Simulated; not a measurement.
# O3TiLa, HSE06: a self-consistent calculation at fixed positions

Program: an electronic-structure code (development build), plane waves with its own PAW datasets. The cell is strained, with displaced atoms. It was generated, and needn't be a real material.

## Input

Lengths are in Å, energies in eV and positions fractional. Keys for the starting density, mixing and convergence are left out.

```yaml
crystal:
  lattice:
    - [3.928241, 0.041205, 0.032594]
    - [0.041205, 3.895434, 0.031181]
    - [0.032594, 0.031181, 3.870629]
  atoms:
    - { symbol: O, position: [0.473197, 0.575683, 0.034481] }
    - { symbol: O, position: [0.994116, 0.493398, 0.484703] }
    - { symbol: O, position: [0.551819, 0.016356, 0.581738] }
    - { symbol: Ti, position: [0.482091, 0.582004, 0.513634] }
    - { symbol: La, position: [0.017359, 0.979341, 0.997332] }
kpoints:
  mp_grid: { grid: [3, 3, 3], shift: [0, 0, 0] }
magnetization:
  spin_polarized: false
scf:
  occupations: { method: fermi_dirac }
hamiltonian:
  pseudopotentials: { kind: paw }
  xc: hse06
basis:
  ecutwfc: 420
```

## Result

The hybrid ran on the mesh above. Its free energy and density were then corrected to a 5×5×5 mesh, by adding the change that a PBE run showed between the two meshes.

- Free energy: -10462.7675 eV per cell, -2092.5535 eV per atom (its zero depends on the PAW datasets)
- Valence electrons: 41
- k-points at the start of the run: 14
- Spin: not polarised

Electrons near each atom are the smooth valence density's integral over a sphere (radii in Å: O 0.95, Ti 1.40, La 1.40). The spheres may overlap, only waves up to 11 Å⁻¹ are summed, and the values aren't ionic charges.

| Atom | Electrons |
|---|---|
| O 1 | 5.84 |
| O 2 | 5.77 |
| O 3 | 5.85 |
| Ti 4 | 12.49 |
| La 5 | 8.21 |

Long-wave Fourier components of the smooth valence density, as its integral over the cell times exp(-iG·r), in electrons:

| h k l | d, Å | Re | Im |
|---|---|---|---|
| 1 0 0 | 3.927 | -7.60 | -0.64 |
| 0 1 0 | 3.894 | -6.41 | 6.68 |
| 0 0 1 | 3.870 | -7.40 | 1.76 |
| 1 1 0 | 2.795 | 5.73 | -2.50 |
| 1 0 1 | 2.779 | 4.54 | -3.73 |
| 0 1 1 | 2.767 | 6.45 | 2.52 |
| 1 -1 0 | 2.737 | 3.67 | 6.71 |
| 1 0 -1 | 2.734 | 5.86 | 0.34 |
| 0 1 -1 | 2.724 | 5.60 | -3.28 |
| 1 1 1 | 2.291 | 6.07 | -1.38 |
| 1 1 -1 | 2.241 | 7.45 | 1.67 |
| 1 -1 1 | 2.235 | 6.67 | -3.91 |
| 1 -1 -1 | 2.234 | 7.05 | -0.79 |
| 2 0 0 | 1.964 | 13.9 | 0.15 |

This state isn't known to be the ground state.
